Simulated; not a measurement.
# Ti2Si2Sb2, PBE: a self-consistent calculation at fixed positions

Program: an electronic-structure code (development build), plane waves with its own PAW datasets. The cell is a known structure type with other elements put in, then strained and with its atoms displaced. It was generated, and needn't be a real material.

## Input

Lengths are in Å, energies in eV and positions fractional. Keys for the starting density, mixing and convergence are left out.

```yaml
crystal:
  lattice:
    - [3.632724, 0.01061, 0.003089]
    - [0.01061, 3.629556, 0.034383]
    - [0.006852, 0.076282, 8.082007]
  atoms:
    - { symbol: Ti, position: [0.126637, 0.2544, 0.249425] }
    - { symbol: Ti, position: [0.738707, 0.748826, 0.746803] }
    - { symbol: Si, position: [0.74095, 0.209368, 0.946126] }
    - { symbol: Si, position: [0.201346, 0.787029, 0.990499] }
    - { symbol: Sb, position: [0.256714, 0.246676, 0.594476] }
    - { symbol: Sb, position: [0.712591, 0.732769, 0.361068] }
kpoints:
  mp_grid: { grid: [5, 5, 3], shift: [0.5, 0.0, 0.5] }
magnetization:
  spin_polarized: false
scf:
  occupations: { method: fermi_dirac }
  lower_state_search: "off"
hamiltonian:
  pseudopotentials: { kind: paw }
  xc: pbe
basis:
  ecutwfc: 420
```

## Result

- Free energy: -19241.0877 eV per cell, -3206.8479 eV per atom (its zero depends on the PAW datasets)
- Energy extrapolated to zero smearing: -19241.0437 eV per cell
- Valence electrons: 62
- k-points at the start of the run: 38
- Spin: not polarised

Electrons near each atom are the smooth valence density's integral over a sphere (radii in Å: Ti 1.40, Si 1.40, Sb 1.40). The spheres may overlap, only waves up to 11 Å⁻¹ are summed, and the values aren't ionic charges.

| Atom | Electrons |
|---|---|
| Ti 1 | 11.11 |
| Ti 2 | 11.20 |
| Si 3 | 3.64 |
| Si 4 | 3.50 |
| Sb 5 | 13.27 |
| Sb 6 | 13.38 |

Long-wave Fourier components of the smooth valence density, as its integral over the cell times exp(-iG·r), in electrons:

| h k l | d, Å | Re | Im |
|---|---|---|---|
| 0 0 1 | 8.081 | -13.8 | -1.51 |
| 0 0 2 | 4.040 | -12.2 | 1.76 |
| 1 0 0 | 3.633 | 2.94 | 2.25 |
| 0 1 0 | 3.629 | -0.33 | -0.02 |
| 0 1 1 | 3.334 | -1.52 | 3.00 |
| 1 0 1 | 3.315 | 0.80 | -2.81 |
| 1 0 -1 | 3.311 | 3.53 | 6.43 |
| 0 1 -1 | 3.287 | 3.89 | 0.54 |
| 0 1 2 | 2.726 | -14.1 | -5.18 |
| 1 0 2 | 2.704 | -19.3 | -7.95 |
| 1 0 -2 | 2.699 | 11.7 | -4.94 |
| 0 0 3 | 2.694 | 10.0 | 4.64 |
| 0 1 -2 | 2.675 | 15.5 | -3.38 |
| 1 1 0 | 2.575 | -24.8 | -7.03 |

This state isn't known to be the ground state.
